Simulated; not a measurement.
# CoS4Mo2, PBE: a self-consistent calculation at fixed positions

Program: an electronic-structure code (development build), plane waves with its own PAW datasets. The cell is strained, with displaced atoms. It was generated, and needn't be a real material.

## Input

Lengths are in Å, energies in eV and positions fractional. Keys for the starting density, mixing and convergence are left out.

```yaml
crystal:
  lattice:
    - [0.010492, 3.234986, 0.002193]
    - [3.621942, -1.60221, 5.052036]
    - [2.805176, 0.005674, -5.057736]
  atoms:
    - { symbol: Co, position: [0.016653, 0.971606, 0.017825] }
    - { symbol: S, position: [0.381259, 0.728236, 0.00855] }
    - { symbol: S, position: [0.608367, 0.260694, 0.972778] }
    - { symbol: S, position: [0.094514, 0.20037, 0.426441] }
    - { symbol: S, position: [0.869192, 0.8016, 0.564341] }
    - { symbol: Mo, position: [0.278812, 0.519548, 0.319584] }
    - { symbol: Mo, position: [0.697421, 0.472236, 0.697373] }
kpoints:
  mp_grid: { grid: [6, 3, 4], shift: [0.0, 0.0, 0.0] }
magnetization:
  spin_polarized: false
scf:
  occupations: { method: fermi_dirac }
  lower_state_search: "off"
hamiltonian:
  pseudopotentials: { kind: paw }
  xc: pbe
basis:
  ecutwfc: 420
```

## Result

- Free energy: -18650.1828 eV per cell, -2664.3118 eV per atom (its zero depends on the PAW datasets)
- Energy extrapolated to zero smearing: -18650.1196 eV per cell
- Valence electrons: 69
- k-points at the start of the run: 38
- Spin: not polarised

Electrons near each atom are the smooth valence density's integral over a sphere (radii in Å: Co 1.39, S 1.32, Mo 1.40). The spheres may overlap, only waves up to 11 Å⁻¹ are summed, and the values aren't ionic charges.

| Atom | Electrons |
|---|---|
| Co 1 | 17.19 |
| S 2 | 5.73 |
| S 3 | 5.49 |
| S 4 | 5.76 |
| S 5 | 5.61 |
| Mo 6 | 12.97 |
| Mo 7 | 13.01 |

Long-wave Fourier components of the smooth valence density, as its integral over the cell times exp(-iG·r), in electrons:

| h k l | d, Å | Re | Im |
|---|---|---|---|
| 0 1 0 | 5.623 | -5.70 | 2.09 |
| 0 0 1 | 5.228 | 7.40 | -0.96 |
| 0 1 -1 | 5.056 | 18.8 | 4.75 |
| 0 1 1 | 3.206 | 17.5 | 0.54 |
| 1 0 0 | 3.114 | 8.63 | -1.32 |
| 1 -1 0 | 3.104 | 15.6 | -2.95 |
| 0 2 -1 | 3.087 | 10.1 | 5.38 |
| 0 1 -2 | 2.889 | 19.1 | 6.75 |
| 1 -1 1 | 2.825 | 19.2 | -5.29 |
| 1 0 -1 | 2.821 | 21.3 | 1.86 |
| 0 2 0 | 2.811 | 16.8 | 4.74 |
| 0 0 2 | 2.614 | 8.47 | -0.99 |
| 1 0 1 | 2.551 | -5.57 | -3.50 |
| 1 -1 -1 | 2.536 | -6.88 | -3.40 |

This state isn't known to be the ground state.
